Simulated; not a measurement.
# Ag3Ca2As3, PBE: a self-consistent calculation at fixed positions

Program: an electronic-structure code (development build), plane waves with its own PAW datasets. The cell is a crystal's, with a point defect. It was generated, and needn't be a real material.

## Input

Lengths are in Å, energies in eV and positions fractional. Keys for the starting density, mixing and convergence are left out.

```yaml
crystal:
  lattice:
    - [7.115421, 0.008298, -0.050647]
    - [-3.550524, 6.133603, 0.090717]
    - [-0.03002, 0.044756, 4.106598]
  atoms:
    - { symbol: Ag, position: [0.268332, 0.025297, 0.021443] }
    - { symbol: Ag, position: [0.770842, 0.794673, 0.03524] }
    - { symbol: Ag, position: [0.985234, 0.243201, 0.0021] }
    - { symbol: Ca, position: [0.620431, 0.036823, 0.555748] }
    - { symbol: Ca, position: [0.060482, 0.647481, 0.537875] }
    - { symbol: As, position: [0.273757, 0.668686, 0.993731] }
    - { symbol: As, position: [0.631188, 0.369287, 0.963489] }
    - { symbol: As, position: [0.007123, 0.946892, 0.406755] }
kpoints:
  mp_grid: { grid: [3, 3, 5], shift: [0.5, 0.0, 0.5] }
magnetization:
  spin_polarized: false
scf:
  occupations: { method: fermi_dirac, width: 0.0434 }
  lower_state_search: "off"
hamiltonian:
  pseudopotentials: { kind: paw }
  xc: pbe
basis:
  ecutwfc: 420
```

## Result

- Free energy: -40972.3345 eV per cell, -5121.5418 eV per atom (its zero depends on the PAW datasets)
- Energy extrapolated to zero smearing: -40972.3150 eV per cell
- Valence electrons: 122
- k-points at the start of the run: 23
- Spin: not polarised

Electrons near each atom are the smooth valence density's integral over a sphere (radii in Å: Ag 1.40, Ca 1.40, As 1.40). The spheres may overlap, only waves up to 11 Å⁻¹ are summed, and the values aren't ionic charges.

| Atom | Electrons |
|---|---|
| Ag 1 | 18.35 |
| Ag 2 | 18.37 |
| Ag 3 | 18.07 |
| Ca 4 | 8.48 |
| Ca 5 | 9.00 |
| As 6 | 14.26 |
| As 7 | 13.94 |
| As 8 | 14.73 |

Long-wave Fourier components of the smooth valence density, as its integral over the cell times exp(-iG·r), in electrons:

| h k l | d, Å | Re | Im |
|---|---|---|---|
| 1 0 0 | 6.162 | 21.2 | 0.03 |
| 1 -1 0 | 6.149 | 3.18 | -7.76 |
| 0 1 0 | 6.137 | 22.2 | 7.79 |
| 0 0 1 | 4.106 | 44.8 | -4.88 |
| 2 -1 0 | 3.557 | 6.14 | 31.8 |
| 1 1 0 | 3.550 | 12.5 | -3.04 |
| 1 -2 0 | 3.543 | 16.5 | -14.2 |
| 1 -1 -1 | 3.452 | 6.96 | 14.4 |
| 0 1 1 | 3.447 | -0.16 | -17.0 |
| 1 0 -1 | 3.419 | -4.03 | 5.05 |
| 1 0 1 | 3.414 | -6.78 | -11.5 |
| 0 1 -1 | 3.379 | -10.4 | 1.28 |
| 1 -1 1 | 3.378 | 3.76 | -10.4 |
| 2 0 0 | 3.081 | -8.20 | -9.06 |

This state isn't known to be the ground state.
